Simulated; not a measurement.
# NbO6Ba2Tb, a composed functional: a self-consistent calculation at fixed positions

Program: an electronic-structure code (development build), plane waves with its own PAW datasets. The cell matches entry 1528501 of the Crystallography Open Database, at 1.034 times its volume per atom.

## Input

Lengths are in Å, energies in eV and positions fractional. Keys for the starting density, mixing and convergence are left out.

```yaml
crystal:
  lattice:
    - [0.0, 6.051879, 0.0]
    - [6.051879, 0.0, 0.0]
    - [3.025939, 3.025939, -4.288775]
  atoms:
    - { symbol: Nb, position: [0.5, 0.5, 0.0] }
    - { symbol: O, position: [0.292, 0.242, 0.0] }
    - { symbol: O, position: [0.242, 0.708, 0.0] }
    - { symbol: O, position: [0.708, 0.758, 0.0] }
    - { symbol: O, position: [0.758, 0.292, 0.0] }
    - { symbol: Ba, position: [0.75, 0.25, 0.5] }
    - { symbol: Ba, position: [0.25, 0.75, 0.5] }
    - { symbol: O, position: [0.271, 0.271, 0.458] }
    - { symbol: O, position: [0.729, 0.729, 0.542] }
    - { symbol: Tb, position: [0.0, 0.0, 0.0] }
kpoints:
  mp_grid: { grid: [4, 4, 4], shift: [0.0, 0.0, 0.5] }
magnetization:
  spin_polarized: false
scf:
  occupations: { method: fermi_dirac }
  lower_state_search: "off"
hamiltonian:
  pseudopotentials: { kind: paw }
  xc: { exchange: { rpw86: 0.89, rpbe: 0.11 }, correlation: pbe }
basis:
  ecutwfc: 420
```

## Result

- Free energy: -30038.6877 eV per cell, -3003.8688 eV per atom (its zero depends on the PAW datasets)
- Energy extrapolated to zero smearing: -30038.3870 eV per cell
- Valence electrons: 88
- k-points at the start of the run: 12
- Spin: not polarised

Electrons near each atom are the smooth valence density's integral over a sphere (radii in Å: Nb 1.40, O 0.95, Ba 1.40, Tb 1.40). The spheres may overlap, only waves up to 11 Å⁻¹ are summed, and the values aren't ionic charges.

| Atom | Electrons |
|---|---|
| Nb 1 | 12.02 |
| O 2 | 5.70 |
| O 3 | 5.70 |
| O 4 | 5.70 |
| O 5 | 5.70 |
| Ba 6 | 7.35 |
| Ba 7 | 7.35 |
| O 8 | 5.71 |
| O 9 | 5.71 |
| Tb 10 | 16.96 |

Long-wave Fourier components of the smooth valence density, as its integral over the cell times exp(-iG·r), in electrons:

| h k l | d, Å | Re | Im |
|---|---|---|---|
| 0 1 1 | 4.945 | 1.80 | 0.00 |
| 1 0 1 | 4.945 | 1.80 | 0.00 |
| 0 1 0 | 4.945 | 1.80 | 0.00 |
| 1 0 0 | 4.945 | 1.80 | 0.00 |
| 0 0 1 | 4.289 | 23.2 | 0.00 |
| 1 1 1 | 4.279 | 22.5 | 0.00 |
| 1 -1 0 | 4.279 | 22.5 | 0.00 |
| 1 1 2 | 3.029 | 16.2 | 0.00 |
| 1 1 0 | 3.029 | 16.2 | 0.00 |
| 1 -1 1 | 3.029 | 16.2 | 0.00 |
| 1 -1 -1 | 3.029 | 16.2 | 0.00 |
| 0 2 1 | 3.026 | 17.4 | 0.00 |
| 2 0 1 | 3.026 | 17.4 | 0.00 |
| 0 1 2 | 2.585 | 6.15 | 0.00 |

A later search on this cell and these settings reached a state 2.6 meV per atom lower, so the state above isn't the ground state.
